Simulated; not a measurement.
# Ge2NaZn2, HSE06: a self-consistent calculation at fixed positions

Program: an electronic-structure code (development build), plane waves with its own PAW datasets. The cell is a known structure type with other elements put in, then strained and with its atoms displaced. It was generated, and needn't be a real material.

## Input

Lengths are in Å, energies in eV and positions fractional. Keys for the starting density, mixing and convergence are left out.

```yaml
crystal:
  lattice:
    - [0.07746, 4.207846, -0.002431]
    - [4.07518, 0.07746, 0.034262]
    - [2.03217, 2.145786, -5.654248]
  atoms:
    - { symbol: Ge, position: [0.400167, 0.369649, 0.215494] }
    - { symbol: Ge, position: [0.614631, 0.602816, 0.7774] }
    - { symbol: Na, position: [0.03465, 0.979995, 0.00429] }
    - { symbol: Zn, position: [0.78253, 0.233842, 0.486311] }
    - { symbol: Zn, position: [0.256984, 0.775995, 0.499674] }
kpoints:
  mp_grid: { grid: [3, 3, 2], shift: [0, 0, 0] }
magnetization:
  spin_polarized: false
scf:
  occupations: { method: fermi_dirac }
hamiltonian:
  pseudopotentials: { kind: paw }
  xc: hse06
basis:
  ecutwfc: 420
```

## Result

The hybrid ran on the mesh above. Its free energy and density were then corrected to a 5×5×3 mesh, by adding the change that a PBE run showed between the two meshes.

- Free energy: -16716.4424 eV per cell, -3343.2885 eV per atom (its zero depends on the PAW datasets)
- Valence electrons: 61
- k-points at the start of the run: 10
- Spin: not polarised

Electrons near each atom are the smooth valence density's integral over a sphere (radii in Å: Ge 1.40, Na 1.40, Zn 1.40). The spheres may overlap, only waves up to 11 Å⁻¹ are summed, and the values aren't ionic charges.

| Atom | Electrons |
|---|---|
| Ge 1 | 12.99 |
| Ge 2 | 12.95 |
| Na 3 | 8.29 |
| Zn 4 | 11.26 |
| Zn 5 | 11.26 |

Long-wave Fourier components of the smooth valence density, as its integral over the cell times exp(-iG·r), in electrons:

| h k l | d, Å | Re | Im |
|---|---|---|---|
| 0 0 1 | 5.670 | -8.49 | -1.05 |
| 1 0 1 | 3.945 | -10.5 | -1.31 |
| 1 0 0 | 3.941 | -8.62 | -0.98 |
| 0 1 0 | 3.853 | -6.51 | -0.58 |
| 0 1 1 | 3.813 | -13.4 | -1.21 |
| 1 1 1 | 2.982 | 9.08 | 2.28 |
| 1 -1 0 | 2.873 | 8.66 | -3.18 |
| 0 0 2 | 2.835 | 5.26 | 0.30 |
| 1 0 2 | 2.813 | 15.3 | -1.74 |
| 1 0 -1 | 2.809 | 13.0 | -1.49 |
| 0 1 -1 | 2.793 | 14.4 | 1.71 |
| 0 1 2 | 2.748 | 17.8 | 1.71 |
| 1 1 0 | 2.651 | 24.7 | -2.88 |
| 1 1 2 | 2.628 | 25.6 | -1.62 |

This state isn't known to be the ground state.
